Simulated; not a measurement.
# DyYO4, a composed functional: a self-consistent calculation at fixed positions

Program: an electronic-structure code (development build), plane waves with its own PAW datasets. The cell is a known structure type with other elements put in, then strained and with its atoms displaced. It was generated, and needn't be a real material.

## Input

Lengths are in Å, energies in eV and positions fractional. Keys for the starting density, mixing and convergence are left out.

```yaml
crystal:
  lattice:
    - [2.715781, 2.845024, 0.050901]
    - [2.641996, -2.776217, 0.006542]
    - [-0.060363, -0.043469, -5.852368]
  atoms:
    - { symbol: Dy, position: [0.017679, 0.986018, 0.986676] }
    - { symbol: "Y", position: [0.493211, 0.505805, 0.490738] }
    - { symbol: O, position: [0.504937, 0.034061, 0.748432] }
    - { symbol: O, position: [0.994449, 0.5384, 0.249737] }
    - { symbol: O, position: [0.477059, 0.008523, 0.263133] }
    - { symbol: O, position: [0.011188, 0.503169, 0.75803] }
kpoints:
  mp_grid: { grid: [5, 5, 3], shift: [0.5, 0.0, 0.0] }
magnetization:
  spin_polarized: false
scf:
  occupations: { method: fermi_dirac }
  lower_state_search: standard
hamiltonian:
  pseudopotentials: { kind: paw }
  xc: { exchange: r2scan, correlation: pbesol }
basis:
  ecutwfc: 500
```

## Result

- Free energy: -16777.8537 eV per cell, -2796.3089 eV per atom (its zero depends on the PAW datasets)
- Energy extrapolated to zero smearing: -16777.7647 eV per cell
- Valence electrons: 55
- k-points at the start of the run: 38
- Spin: not polarised

Electrons near each atom are the smooth valence density's integral over a sphere (radii in Å: Dy 1.40, Y 1.40, O 0.95). The spheres may overlap, only waves up to 11 Å⁻¹ are summed, and the values aren't ionic charges.

| Atom | Electrons |
|---|---|
| Dy 1 | 17.63 |
| Y 2 | 8.75 |
| O 3 | 5.60 |
| O 4 | 5.59 |
| O 5 | 5.60 |
| O 6 | 5.60 |

Long-wave Fourier components of the smooth valence density, as its integral over the cell times exp(-iG·r), in electrons:

| h k l | d, Å | Re | Im |
|---|---|---|---|
| 0 0 1 | 5.851 | 8.21 | 0.94 |
| 1 0 0 | 3.928 | 7.83 | -2.69 |
| 0 1 0 | 3.828 | 7.83 | 1.47 |
| 1 0 -1 | 3.300 | 19.9 | -2.56 |
| 1 0 1 | 3.223 | 19.1 | 0.18 |
| 0 1 -1 | 3.210 | 16.2 | -0.23 |
| 0 1 1 | 3.196 | 19.5 | 2.17 |
| 0 0 2 | 2.925 | -0.64 | 3.74 |
| 1 -1 0 | 2.810 | -0.50 | -4.60 |
| 1 1 0 | 2.678 | -0.52 | 1.65 |
| 1 -1 -1 | 2.548 | 7.76 | -2.90 |
| 1 -1 1 | 2.518 | 5.43 | -1.95 |
| 1 1 -1 | 2.454 | 7.49 | -0.92 |
| 1 1 1 | 2.416 | 5.78 | 0.45 |

This state isn't known to be the ground state.
